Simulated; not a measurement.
# Li4Yb2, PBE: a self-consistent calculation at fixed positions

Program: an electronic-structure code (development build), plane waves with its own PAW datasets. The cell is a known structure type with other elements put in, at an estimated volume. It was generated, and needn't be a real material.

## Input

Lengths are in Å, energies in eV and positions fractional. Keys for the starting density, mixing and convergence are left out.

```yaml
crystal:
  lattice:
    - [0.0, 4.266374, 4.266374]
    - [4.266374, 0.0, 4.266374]
    - [4.266374, 4.266374, 0.0]
  atoms:
    - { symbol: Li, position: [0.625, 0.625, 0.625] }
    - { symbol: Li, position: [0.125, 0.625, 0.625] }
    - { symbol: Li, position: [0.625, 0.625, 0.125] }
    - { symbol: Li, position: [0.625, 0.125, 0.625] }
    - { symbol: Yb, position: [0.0, 0.0, 0.0] }
    - { symbol: Yb, position: [0.25, 0.25, 0.25] }
kpoints:
  mp_grid: { grid: [4, 4, 4], shift: [0.0, 0.0, 0.0] }
magnetization:
  spin_polarized: false
scf:
  occupations: { method: gaussian, width: 0.1979 }
  lower_state_search: "off"
hamiltonian:
  pseudopotentials: { kind: paw }
  xc: pbe
basis:
  ecutwfc: 420
```

## Result

- Free energy: -28408.6337 eV per cell, -4734.7723 eV per atom (its zero depends on the PAW datasets)
- Energy extrapolated to zero smearing: -28408.5380 eV per cell
- Valence electrons: 60
- k-points at the start of the run: 8
- Spin: not polarised

Electrons near each atom are the smooth valence density's integral over a sphere (radii in Å: Li 1.40, Yb 1.40). The spheres may overlap, only waves up to 11 Å⁻¹ are summed, and the values aren't ionic charges.

| Atom | Electrons |
|---|---|
| Li 1 | 2.53 |
| Li 2 | 2.53 |
| Li 3 | 2.53 |
| Li 4 | 2.53 |
| Yb 5 | 21.95 |
| Yb 6 | 21.95 |

Long-wave Fourier components of the smooth valence density, as the integral over the cell of the density times exp(-iG·r), in electrons:

| h k l | d, Å | Re | Im |
|---|---|---|---|
| 0 0 1 | 4.926 | 16.9 | -16.9 |
| 0 1 0 | 4.926 | 16.9 | -16.9 |
| 1 0 0 | 4.926 | 16.9 | -16.9 |
| 1 1 1 | 4.926 | 16.9 | 16.9 |
| 0 1 -1 | 3.017 | 33.0 | 0.00 |
| 1 0 -1 | 3.017 | 33.0 | 0.00 |
| 1 1 2 | 3.017 | 33.0 | 0.00 |
| 1 2 1 | 3.017 | 33.0 | 0.00 |
| 1 -1 0 | 3.017 | 33.0 | 0.00 |
| 2 1 1 | 3.017 | 33.0 | 0.00 |
| 0 1 2 | 2.573 | 17.3 | 17.3 |
| 0 2 1 | 2.573 | 17.3 | 17.3 |
| 1 0 2 | 2.573 | 17.3 | 17.3 |
| 1 1 -1 | 2.573 | 17.3 | -17.3 |

This state isn't known to be the ground state.
